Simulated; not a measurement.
# Ga4As8, r2SCAN: a self-consistent calculation at fixed positions

Program: an electronic-structure code (development build), plane waves with its own PAW datasets. The cell is a known structure type with other elements put in, at an estimated volume. It was generated, and needn't be a real material.

## Input

Lengths are in Å, energies in eV and positions fractional. Keys for the starting density, mixing and convergence are left out.

```yaml
crystal:
  lattice:
    - [6.14612, 0.0, 0.0]
    - [0.0, 6.14612, 0.0]
    - [0.0, 0.0, 6.14612]
  atoms:
    - { symbol: Ga, position: [0.0, 0.0, 0.0] }
    - { symbol: Ga, position: [0.5, 0.0, 0.5] }
    - { symbol: Ga, position: [0.5, 0.5, 0.0] }
    - { symbol: Ga, position: [0.0, 0.5, 0.5] }
    - { symbol: As, position: [0.3842, 0.3842, 0.3842] }
    - { symbol: As, position: [0.1158, 0.6158, 0.8842] }
    - { symbol: As, position: [0.8842, 0.1158, 0.6158] }
    - { symbol: As, position: [0.6158, 0.8842, 0.1158] }
    - { symbol: As, position: [0.6158, 0.6158, 0.6158] }
    - { symbol: As, position: [0.8842, 0.3842, 0.1158] }
    - { symbol: As, position: [0.1158, 0.8842, 0.3842] }
    - { symbol: As, position: [0.3842, 0.1158, 0.8842] }
kpoints:
  mp_grid: { grid: [3, 3, 3], shift: [0.5, 0.5, 0.5] }
magnetization:
  spin_polarized: false
scf:
  occupations: { method: fermi_dirac }
  lower_state_search: "off"
hamiltonian:
  pseudopotentials: { kind: paw }
  xc: r2scan
basis:
  ecutwfc: 500
```

## Result

- Free energy: -54077.6484 eV per cell, -4506.4707 eV per atom (its zero depends on the PAW datasets)
- Energy extrapolated to zero smearing: -54077.5707 eV per cell
- Valence electrons: 172
- k-points at the start of the run: 4
- Spin: not polarised

Electrons near each atom are the smooth valence density's integral over a sphere (radii in Å: Ga 1.40, As 1.40). The spheres may overlap, only waves up to 11 Å⁻¹ are summed, and the values aren't ionic charges.

| Atom | Electrons |
|---|---|
| Ga 1 | 12.17 |
| Ga 2 | 12.17 |
| Ga 3 | 12.17 |
| Ga 4 | 12.17 |
| As 5 | 14.09 |
| As 6 | 14.09 |
| As 7 | 14.09 |
| As 8 | 14.09 |
| As 9 | 14.09 |
| As 10 | 14.09 |
| As 11 | 14.09 |
| As 12 | 14.09 |

Long-wave Fourier components of the smooth valence density, as its integral over the cell times exp(-iG·r), in electrons:

| h k l | d, Å | Re | Im |
|---|---|---|---|
| 1 1 1 | 3.549 | 2.50 | 0.00 |
| 1 1 -1 | 3.549 | 2.50 | 0.00 |
| 1 -1 1 | 3.549 | 2.50 | 0.00 |
| 1 -1 -1 | 3.549 | 2.50 | 0.00 |
| 0 0 2 | 3.073 | 46.2 | 0.00 |
| 0 2 0 | 3.073 | 46.2 | 0.00 |
| 2 0 0 | 3.073 | 46.2 | 0.00 |
| 0 2 1 | 2.749 | 50.0 | 0.00 |
| 0 2 -1 | 2.749 | -50.0 | 0.00 |
| 1 0 2 | 2.749 | 50.0 | 0.00 |
| 1 0 -2 | 2.749 | -50.0 | 0.00 |
| 2 1 0 | 2.749 | 50.0 | 0.00 |
| 2 -1 0 | 2.749 | -50.0 | 0.00 |
| 1 1 2 | 2.509 | -34.8 | 0.00 |

This state isn't known to be the ground state.
